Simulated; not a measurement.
# Mn2Cl4, RPBE: a self-consistent calculation at fixed positions

Program: an electronic-structure code (development build), plane waves with its own PAW datasets. The cell matches entry 9009130 of the Crystallography Open Database, at 1.019 times its volume per atom.

## Input

Lengths are in Å, energies in eV and positions fractional. Keys for the starting density, mixing and convergence are left out.

```yaml
crystal:
  lattice:
    - [0.0, 2.14141761, 11.71943443]
    - [-1.85451603, -1.07069874, 11.71943443]
    - [1.85451603, -1.07069874, 11.71943443]
  atoms:
    - { symbol: Mn, position: [0.0, 0.0, 0.0], spin: 4.5, spin_axis: [0.15567, -0.08987, 0.98371] }
    - { symbol: Mn, position: [0.5, 0.5, 0.5], spin: -4.5, spin_axis: [0.15567, -0.08987, 0.98371] }
    - { symbol: Cl, position: [0.125, 0.125, 0.125] }
    - { symbol: Cl, position: [0.625, 0.625, 0.625] }
    - { symbol: Cl, position: [0.375, 0.375, 0.375] }
    - { symbol: Cl, position: [0.875, 0.875, 0.875] }
kpoints:
  mp_grid: { grid: [6, 6, 6], shift: [0.0, 0.0, 0.0] }
magnetization:
  noncollinear: true
  spin_orbit: false
scf:
  occupations: { method: fermi_dirac, width: 0.0711 }
hamiltonian:
  pseudopotentials: { kind: paw }
  xc: rpbe
basis:
  ecutwfc: 420
```

## Result

- Free energy: -12146.7514 eV per cell, -2024.4586 eV per atom (its zero depends on the PAW datasets)
- Energy extrapolated to zero smearing: -12146.7514 eV per cell
- Valence electrons: 58
- k-points at the start of the run: 32
- Spin: spinor wavefunctions
- Total spin moment of the cell: about (0.0, 0.0, 0.0) μB

Electrons near each atom are the smooth valence density's integral over a sphere (radii in Å: Mn 1.40, Cl 1.28). The spheres may overlap, only waves up to 11 Å⁻¹ are summed, and the values aren't ionic charges. The spin moments are the program's own, under a smooth weight round each atom that overlaps its neighbours', so an atom can show some of a neighbour's spin and they needn't add up to the total.

| Atom | Electrons | Spin moment (x, y, z), μB |
|---|---|---|
| Mn 1 | 13.78 | 0.66, -0.38, 4.15 |
| Mn 2 | 13.78 | -0.66, 0.38, -4.15 |
| Cl 3 | 6.24 | -0.02, 0.01, -0.13 |
| Cl 4 | 6.24 | 0.02, -0.01, 0.13 |
| Cl 5 | 6.24 | 0.02, -0.01, 0.13 |
| Cl 6 | 6.24 | -0.02, 0.01, -0.13 |

Long-wave Fourier components of the smooth valence density, as its integral over the cell times exp(-iG·r), in electrons:

| h k l | d, Å | Re | Im |
|---|---|---|---|
| 2 2 2 | 5.860 | 26.4 | 0.00 |
| 0 1 1 | 3.160 | 21.1 | 0.00 |
| 1 1 0 | 3.160 | 21.1 | 0.00 |
| 1 0 1 | 3.160 | 21.1 | 0.00 |
| 2 1 1 | 3.017 | 6.44 | 0.00 |
| 1 2 1 | 3.017 | 6.44 | 0.00 |
| 1 1 2 | 3.017 | 6.44 | 0.00 |
| 4 4 4 | 2.930 | 6.81 | 0.00 |
| 3 3 2 | 2.593 | 29.9 | 0.00 |
| 2 3 3 | 2.593 | 29.9 | 0.00 |
| 3 2 3 | 2.593 | 29.9 | 0.00 |
| 4 3 3 | 2.371 | 17.4 | 0.00 |
| 3 4 3 | 2.371 | 17.4 | 0.00 |
| 3 3 4 | 2.371 | 17.4 | 0.00 |

This state isn't known to be the ground state.
